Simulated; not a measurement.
# La4Se12Yb4, PBE: a self-consistent calculation at fixed positions

Program: an electronic-structure code (development build), plane waves with its own PAW datasets. The cell is strained, with displaced atoms. It was generated, and needn't be a real material.

## Input

Lengths are in Å, energies in eV and positions fractional. Keys for the starting density, mixing and convergence are left out.

```yaml
crystal:
  lattice:
    - [8.31888, -0.038027, -0.073546]
    - [2.110368, -6.519573, -0.065716]
    - [0.089922, -0.071801, -9.953317]
  atoms:
    - { symbol: La, position: [0.393465, 0.506417, 0.758227] }
    - { symbol: La, position: [0.876315, 0.509171, 0.768424] }
    - { symbol: La, position: [0.127137, 0.486293, 0.255311] }
    - { symbol: La, position: [0.646911, 0.528022, 0.261523] }
    - { symbol: Se, position: [0.032547, 0.845824, 0.766057] }
    - { symbol: Se, position: [0.526422, 0.887083, 0.728476] }
    - { symbol: Se, position: [0.389259, 0.185455, 0.284472] }
    - { symbol: Se, position: [0.991293, 0.167354, 0.263313] }
    - { symbol: Yb, position: [0.999535, 0.023674, 0.969631], spin: 1.0 }
    - { symbol: Yb, position: [0.552356, 0.978945, 0.018873], spin: 1.0 }
    - { symbol: Yb, position: [0.033701, 0.028401, 0.525966], spin: 1.0 }
    - { symbol: Yb, position: [0.455837, 0.000985, 0.510626], spin: 1.0 }
    - { symbol: Se, position: [0.15598, 0.338169, 0.922843] }
    - { symbol: Se, position: [0.688196, 0.324366, 0.910373] }
    - { symbol: Se, position: [0.314245, 0.749276, 0.463165] }
    - { symbol: Se, position: [0.820715, 0.742689, 0.436951] }
    - { symbol: Se, position: [0.32274, 0.696608, 0.066749] }
    - { symbol: Se, position: [0.815234, 0.724516, 0.059312] }
    - { symbol: Se, position: [0.21206, 0.270946, 0.572106] }
    - { symbol: Se, position: [0.690063, 0.29748, 0.577233] }
kpoints:
  mp_grid: { grid: [3, 3, 2], shift: [0.0, 0.0, 0.5] }
magnetization:
  spin_polarized: true
scf:
  occupations: { method: fermi_dirac }
hamiltonian:
  pseudopotentials: { kind: paw }
  xc: pbe
basis:
  ecutwfc: 420
```

## Result

- Free energy: -145837.3186 eV per cell, -7291.8659 eV per atom (its zero depends on the PAW datasets)
- Energy extrapolated to zero smearing: -145836.9142 eV per cell
- Valence electrons: 332
- k-points at the start of the run: 9
- Spin: collinear

Electrons near each atom are the smooth valence density's integral over a sphere (radii in Å: La 1.40, Se 1.40, Yb 1.40). The spheres may overlap, only waves up to 11 Å⁻¹ are summed, and the values aren't ionic charges. The spin moments are the program's own, from other spheres that don't overlap.

| Atom | Electrons | Spin moment, μB |
|---|---|---|
| La 1 | 8.16 | 0.00 |
| La 2 | 8.28 | 0.00 |
| La 3 | 8.33 | 0.00 |
| La 4 | 8.10 | 0.00 |
| Se 5 | 15.35 | 0.01 |
| Se 6 | 15.23 | -0.01 |
| Se 7 | 15.27 | -0.01 |
| Se 8 | 15.12 | 0.01 |
| Yb 9 | 22.16 | 0.34 |
| Yb 10 | 22.09 | 0.21 |
| Yb 11 | 22.18 | 0.33 |
| Yb 12 | 22.65 | -0.31 |
| Se 13 | 15.09 | 0.01 |
| Se 14 | 15.21 | 0.01 |
| Se 15 | 15.25 | 0.00 |
| Se 16 | 14.97 | 0.00 |
| Se 17 | 14.99 | 0.01 |
| Se 18 | 15.28 | 0.01 |
| Se 19 | 15.30 | -0.01 |
| Se 20 | 14.98 | 0.01 |

Long-wave Fourier components of the smooth valence density, as its integral over the cell times exp(-iG·r), in electrons:

| h k l | d, Å | Re | Im |
|---|---|---|---|
| 0 0 1 | 9.951 | -6.44 | 15.0 |
| 1 0 0 | 7.902 | 5.83 | -10.7 |
| 0 1 0 | 6.509 | 56.1 | -3.73 |
| 1 0 1 | 6.227 | 3.40 | 24.1 |
| 1 0 -1 | 6.151 | 15.4 | 18.8 |
| 1 1 0 | 6.033 | -9.36 | -18.7 |
| 0 1 1 | 5.484 | -15.9 | 14.5 |
| 0 1 -1 | 5.412 | -15.3 | 3.26 |
| 1 1 1 | 5.212 | 0.17 | 33.0 |
| 1 1 -1 | 5.107 | 8.35 | 0.57 |
| 0 0 2 | 4.976 | 67.9 | 2.68 |
| 1 -1 0 | 4.396 | 10.3 | 2.61 |
| 1 0 2 | 4.234 | -6.71 | 18.0 |
| 1 0 -2 | 4.187 | -1.33 | -17.5 |

This state isn't known to be the ground state.
